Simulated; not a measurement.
# InLu3NCaPb3, PBEsol: a self-consistent calculation at fixed positions

Program: an electronic-structure code (development build), plane waves with its own PAW datasets. The cell is a stack of two films. It was generated, and needn't be a real material.

## Input

Lengths are in Å, energies in eV and positions fractional. Keys for the starting density, mixing and convergence are left out.

```yaml
crystal:
  lattice:
    - [4.745799, -0.02703, 0.037192]
    - [0.02703, -4.607897, 0.01324]
    - [0.078442, -0.027924, 10.188658]
  atoms:
    - { symbol: In, position: [0.891921, 0.076132, 0.350314] }
    - { symbol: Lu, position: [0.902398, 0.562535, 0.096356] }
    - { symbol: Lu, position: [0.36728, 0.562622, 0.331426] }
    - { symbol: Lu, position: [0.426545, 0.089987, 0.114695] }
    - { symbol: "N", position: [0.376113, 0.620637, 0.118131] }
    - { symbol: Ca, position: [0.382251, 0.866551, 0.589492] }
    - { symbol: Pb, position: [0.875843, 0.289907, 0.61779] }
    - { symbol: Pb, position: [0.865069, 0.827023, 0.848046] }
    - { symbol: Pb, position: [0.330375, 0.285497, 0.864946] }
kpoints:
  mp_grid: { grid: [4, 4, 2], shift: [0.0, 0.0, 0.5] }
magnetization:
  spin_polarized: false
scf:
  occupations: { method: gaussian, width: 0.1578 }
  lower_state_search: "off"
hamiltonian:
  pseudopotentials: { kind: paw }
  xc: pbesol
basis:
  ecutwfc: 420
```

## Result

- Free energy: -86799.8228 eV per cell, -9644.4248 eV per atom (its zero depends on the PAW datasets)
- Energy extrapolated to zero smearing: -86799.7877 eV per cell
- Valence electrons: 145
- k-points at the start of the run: 16
- Spin: not polarised

Electrons near each atom are the smooth valence density's integral over a sphere (radii in Å: In 1.40, Lu 1.40, N 1.02, Ca 1.40, Pb 1.40). The spheres may overlap, only waves up to 11 Å⁻¹ are summed, and the values aren't ionic charges.

| Atom | Electrons |
|---|---|
| In 1 | 11.53 |
| Lu 2 | 22.99 |
| Lu 3 | 22.98 |
| Lu 4 | 23.12 |
| N 5 | 4.87 |
| Ca 6 | 8.49 |
| Pb 7 | 12.11 |
| Pb 8 | 12.13 |
| Pb 9 | 12.13 |

Long-wave Fourier components of the smooth valence density, as its integral over the cell times exp(-iG·r), in electrons:

| h k l | d, Å | Re | Im |
|---|---|---|---|
| 0 0 1 | 10.188 | 21.0 | -29.2 |
| 0 0 2 | 5.094 | -4.43 | -14.1 |
| 1 0 0 | 4.745 | -6.97 | -8.36 |
| 0 1 0 | 4.608 | -10.0 | -2.48 |
| 1 0 1 | 4.327 | -11.5 | 15.8 |
| 1 0 -1 | 4.276 | 11.0 | -12.3 |
| 0 1 1 | 4.207 | 4.44 | 14.2 |
| 0 1 -1 | 4.190 | -7.80 | -13.1 |
| 1 0 2 | 3.499 | 14.0 | 5.54 |
| 1 0 -2 | 3.446 | -4.59 | 5.49 |
| 0 1 2 | 3.426 | -2.98 | -5.13 |
| 0 1 -2 | 3.408 | 8.82 | 2.63 |
| 0 0 3 | 3.396 | 0.18 | -18.0 |
| 1 1 0 | 3.325 | -12.6 | 7.45 |

This state isn't known to be the ground state.
